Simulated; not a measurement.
# RbLaO2, Hartree-Fock: a self-consistent calculation at fixed positions

Program: an electronic-structure code (development build), plane waves with its own PAW datasets. The cell is a known structure type with other elements put in, at an estimated volume. It was generated, and needn't be a real material.

## Input

Lengths are in Å, energies in eV and positions fractional. Keys for the starting density, mixing and convergence are left out.

```yaml
crystal:
  lattice:
    - [3.496009, 0.0, 0.0]
    - [-1.748004, 3.027636, 0.0]
    - [0.0, -2.018421, 6.563582]
  atoms:
    - { symbol: Rb, position: [0.0, 0.0, 0.0] }
    - { symbol: La, position: [0.5, 0.0, 0.5] }
    - { symbol: O, position: [0.223, 0.446, 0.669] }
    - { symbol: O, position: [0.777, 0.554, 0.331] }
kpoints:
  mp_grid: { grid: [4, 4, 2], shift: [0, 0, 0] }
magnetization:
  spin_polarized: false
scf:
  occupations: { method: fermi_dirac }
hamiltonian:
  pseudopotentials: { kind: paw }
  xc: hf
basis:
  ecutwfc: 420
```

## Result

The hybrid ran on the mesh above. Its free energy and density were then corrected to a 6×6×3 mesh, by adding the change that a PBE run showed between the two meshes.

- Free energy: -10529.8730 eV per cell, -2632.4682 eV per atom (its zero depends on the PAW datasets)
- Valence electrons: 32
- k-points at the start of the run: 14
- Spin: not polarised

Electrons near each atom are the smooth valence density's integral over a sphere (radii in Å: Rb 1.40, La 1.40, O 0.95). The spheres may overlap, only waves up to 11 Å⁻¹ are summed, and the values aren't ionic charges.

| Atom | Electrons |
|---|---|
| Rb 1 | 7.51 |
| La 2 | 8.41 |
| O 3 | 5.90 |
| O 4 | 5.90 |

Long-wave Fourier components of the smooth valence density, as its integral over the cell times exp(-iG·r), in electrons:

| h k l | d, Å | Re | Im |
|---|---|---|---|
| 0 0 1 | 6.564 | -7.00 | 0.00 |
| 0 0 2 | 3.282 | 3.94 | 0.00 |
| 0 1 -1 | 2.993 | 1.75 | 0.00 |
| 1 0 0 | 2.993 | 1.75 | 0.00 |
| 1 -1 0 | 2.993 | 1.75 | 0.00 |
| 0 1 0 | 2.894 | -0.94 | 0.00 |
| 1 0 -1 | 2.894 | -0.94 | 0.00 |
| 1 -1 1 | 2.894 | -0.94 | 0.00 |
| 0 1 -2 | 2.579 | 13.0 | 0.00 |
| 1 0 1 | 2.579 | 13.0 | 0.00 |
| 1 -1 -1 | 2.579 | 13.0 | 0.00 |
| 0 1 1 | 2.400 | 6.14 | 0.00 |
| 1 -1 2 | 2.400 | 6.14 | 0.00 |
| 1 0 -2 | 2.400 | 6.14 | 0.00 |

This state isn't known to be the ground state.
